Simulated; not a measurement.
# O3PbTi, PBE0: a self-consistent calculation at fixed positions

Program: an electronic-structure code (development build), plane waves with its own PAW datasets. The cell is strained, with displaced atoms. It was generated, and needn't be a real material.

## Input

Lengths are in Å, energies in eV and positions fractional. Keys for the starting density, mixing and convergence are left out.

```yaml
crystal:
  lattice:
    - [3.92914644, 0.01112979, -0.00761177]
    - [0.01112979, 3.92634669, -0.0031163]
    - [-0.00806198, -0.00330062, 4.14658683]
  atoms:
    - { symbol: O, position: [0.50194028, 0.99518172, 0.60403056] }
    - { symbol: O, position: [0.00238506, 0.48952166, 0.63905069] }
    - { symbol: O, position: [0.49859054, 0.50348242, 0.12509607] }
    - { symbol: Pb, position: [0.992139, 0.98048833, 0.03862831] }
    - { symbol: Ti, position: [0.50783791, 0.48931856, 0.51544324] }
kpoints:
  mp_grid: { grid: [3, 3, 3], shift: [0, 0, 0] }
magnetization:
  spin_polarized: false
scf:
  occupations: { method: cold, width: 0.2385 }
hamiltonian:
  pseudopotentials: { kind: paw }
  xc: pbe0
basis:
  ecutwfc: 420
```

## Result

The hybrid ran on the mesh above. Its free energy and density were then corrected to a 5×5×4 mesh, by adding the change that a PBE run showed between the two meshes.

- Free energy: -16111.9174 eV per cell, -3222.3835 eV per atom (its zero depends on the PAW datasets)
- Valence electrons: 44
- k-points at the start of the run: 14
- Spin: not polarised

Electrons near each atom are the smooth valence density's integral over a sphere (radii in Å: O 0.95, Pb 1.40, Ti 1.40). The spheres may overlap, only waves up to 11 Å⁻¹ are summed, and the values aren't ionic charges.

| Atom | Electrons |
|---|---|
| O 1 | 5.73 |
| O 2 | 5.72 |
| O 3 | 5.86 |
| Pb 4 | 11.76 |
| Ti 5 | 12.37 |

Long-wave Fourier components of the smooth valence density, as the integral over the cell of the density times exp(-iG·r), in electrons:

| h k l | d, Å | Re | Im |
|---|---|---|---|
| 0 0 1 | 4.147 | -3.28 | 2.04 |
| 1 0 0 | 3.929 | -4.32 | 0.82 |
| 0 1 0 | 3.926 | -4.35 | 0.49 |
| 1 0 -1 | 2.858 | 11.2 | -1.47 |
| 0 1 -1 | 2.853 | 9.37 | 1.38 |
| 0 1 1 | 2.849 | 10.3 | 1.49 |
| 1 0 1 | 2.847 | 11.3 | 1.41 |
| 1 1 0 | 2.785 | 9.17 | 0.94 |
| 1 -1 0 | 2.769 | 9.17 | -0.62 |
| 1 1 -1 | 2.316 | 7.04 | 9.37 |
| 1 1 1 | 2.308 | 7.72 | -7.46 |
| 1 -1 -1 | 2.305 | 7.71 | 8.43 |
| 1 -1 1 | 2.301 | 7.16 | -8.34 |
| 0 0 2 | 2.073 | 9.11 | -12.6 |

This state isn't known to be the ground state.
